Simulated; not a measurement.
# SiCs2F6, a composed functional: a self-consistent calculation at fixed positions

Program: an electronic-structure code (development build), plane waves with its own PAW datasets. The cell is strained, with displaced atoms. It was generated, and needn't be a real material.

## Input

Lengths are in Å, energies in eV and positions fractional. Keys for the starting density, mixing and convergence are left out.

```yaml
crystal:
  lattice:
    - [0.120302, 4.739896, 4.59379]
    - [4.400569, 0.019259, 4.694833]
    - [4.093649, 4.53402, 0.326179]
  atoms:
    - { symbol: Si, position: [0.01288, 0.980589, 0.015528] }
    - { symbol: Cs, position: [0.210159, 0.300507, 0.251553] }
    - { symbol: Cs, position: [0.752844, 0.770453, 0.750095] }
    - { symbol: F, position: [0.781791, 0.197408, 0.229458] }
    - { symbol: F, position: [0.219638, 0.773738, 0.21925] }
    - { symbol: F, position: [0.205105, 0.777166, 0.793502] }
    - { symbol: F, position: [0.782911, 0.205263, 0.83048] }
    - { symbol: F, position: [0.209224, 0.193746, 0.780109] }
    - { symbol: F, position: [0.772333, 0.776243, 0.248082] }
kpoints:
  mp_grid: { grid: [4, 4, 4], shift: [0.5, 0.5, 0.5] }
magnetization:
  spin_polarized: false
scf:
  occupations: { method: fermi_dirac }
  lower_state_search: "off"
hamiltonian:
  pseudopotentials: { kind: paw }
  xc:
    exchange: { pbe: { weight: 1.0, kappa: 0.638, mu: 0.1063 } }
    correlation: pbe
basis:
  ecutwfc: 420
```

## Result

- Free energy: -16518.7439 eV per cell, -1835.4160 eV per atom (its zero depends on the PAW datasets)
- Energy extrapolated to zero smearing: -16518.7439 eV per cell
- Valence electrons: 64
- k-points at the start of the run: 32
- Spin: not polarised

Electrons near each atom are the smooth valence density's integral over a sphere (radii in Å: Si 1.40, Cs 1.40, F 0.96). The spheres may overlap, only waves up to 11 Å⁻¹ are summed, and the values aren't ionic charges.

| Atom | Electrons |
|---|---|
| Si 1 | 4.78 |
| Cs 2 | 6.70 |
| Cs 3 | 6.70 |
| F 4 | 6.69 |
| F 5 | 6.67 |
| F 6 | 6.70 |
| F 7 | 6.67 |
| F 8 | 6.69 |
| F 9 | 6.65 |

Long-wave Fourier components of the smooth valence density, as its integral over the cell times exp(-iG·r), in electrons:

| h k l | d, Å | Re | Im |
|---|---|---|---|
| 1 1 1 | 5.278 | 13.4 | 0.00 |
| 0 1 0 | 5.266 | 10.5 | 1.26 |
| 1 0 0 | 5.071 | 11.9 | 0.36 |
| 0 0 1 | 4.776 | 10.1 | -1.19 |
| 1 0 1 | 4.619 | 5.87 | -0.52 |
| 1 1 0 | 4.460 | 5.32 | 1.73 |
| 0 1 1 | 4.169 | 5.53 | 1.11 |
| 2 1 1 | 3.296 | -0.04 | 0.80 |
| 1 2 1 | 3.210 | -0.54 | -5.31 |
| 1 -1 0 | 3.168 | -1.93 | 2.74 |
| 0 1 -1 | 3.127 | -1.30 | -3.52 |
| 1 1 2 | 3.026 | -0.81 | 1.29 |
| 1 0 -1 | 2.904 | -3.06 | -0.35 |
| 2 0 1 | 2.799 | -1.80 | 0.87 |

This state isn't known to be the ground state.
